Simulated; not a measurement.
# Te2K2F8, r2SCAN: a self-consistent calculation at fixed positions

Program: an electronic-structure code (development build), plane waves with its own PAW datasets. The cell is a known structure type with other elements put in, at an estimated volume, with no exact symmetry. It was generated, and needn't be a real material.

## Input

Lengths are in Å, energies in eV and positions fractional. Keys for the starting density, mixing and convergence are left out.

```yaml
crystal:
  lattice:
    - [-0.00251226, 6.07567416, 0.00256887]
    - [6.054368, -0.00251226, 0.0004974]
    - [3.02547647, 3.0342537, -5.50133798]
  atoms:
    - { symbol: Te, position: [0.493204, 0.016093, 0.991682] }
    - { symbol: Te, position: [0.995312, 0.509654, 0.0025] }
    - { symbol: K, position: [0.742614, 0.761667, 0.507168] }
    - { symbol: K, position: [0.255698, 0.279897, 0.467322] }
    - { symbol: F, position: [0.559714, 0.03387, 0.253224] }
    - { symbol: F, position: [0.027505, 0.212202, 0.23945] }
    - { symbol: F, position: [0.232869, 0.715153, 0.247471] }
    - { symbol: F, position: [0.747112, 0.528538, 0.238677] }
    - { symbol: F, position: [0.953414, 0.789281, 0.761461] }
    - { symbol: F, position: [0.445183, 0.921844, 0.797059] }
    - { symbol: F, position: [0.255964, 0.462888, 0.762279] }
    - { symbol: F, position: [0.777231, 0.301665, 0.749553] }
kpoints:
  mp_grid: { grid: [4, 4, 3], shift: [0.5, 0.0, 0.0] }
magnetization:
  spin_polarized: false
scf:
  occupations: { method: fermi_dirac }
  lower_state_search: "off"
hamiltonian:
  pseudopotentials: { kind: paw }
  xc: r2scan
basis:
  ecutwfc: 500
```

## Result

- Free energy: -23553.3474 eV per cell, -1962.7789 eV per atom (its zero depends on the PAW datasets)
- Energy extrapolated to zero smearing: -23553.2202 eV per cell
- Valence electrons: 106
- k-points at the start of the run: 24
- Spin: not polarised

Electrons near each atom are the smooth valence density's integral over a sphere (radii in Å: Te 1.40, K 1.40, F 0.96). The spheres may overlap, only waves up to 11 Å⁻¹ are summed, and the values aren't ionic charges.

| Atom | Electrons |
|---|---|
| Te 1 | 14.75 |
| Te 2 | 15.25 |
| K 3 | 7.87 |
| K 4 | 7.85 |
| F 5 | 6.74 |
| F 6 | 6.80 |
| F 7 | 6.80 |
| F 8 | 6.91 |
| F 9 | 6.79 |
| F 10 | 6.85 |
| F 11 | 6.82 |
| F 12 | 6.78 |

Long-wave Fourier components of the smooth valence density, as its integral over the cell times exp(-iG·r), in electrons:

| h k l | d, Å | Re | Im |
|---|---|---|---|
| 0 0 1 | 5.503 | 15.4 | -1.00 |
| 1 0 0 | 5.321 | 1.33 | 0.68 |
| 1 0 1 | 5.317 | -0.42 | -1.58 |
| 0 1 0 | 5.305 | -1.78 | 1.11 |
| 0 1 1 | 5.304 | -1.86 | -0.16 |
| 1 -1 0 | 4.290 | -26.6 | 1.04 |
| 1 1 1 | 4.287 | -23.4 | -1.29 |
| 1 -1 -1 | 3.384 | -33.1 | -3.79 |
| 1 1 0 | 3.383 | -31.4 | 0.40 |
| 1 -1 1 | 3.383 | -31.2 | -3.43 |
| 1 1 2 | 3.381 | -32.9 | -1.60 |
| 1 0 -1 | 3.142 | -0.33 | -0.66 |
| 1 0 2 | 3.139 | 1.90 | -5.36 |
| 0 1 -1 | 3.138 | 4.01 | 0.74 |

This state isn't known to be the ground state.
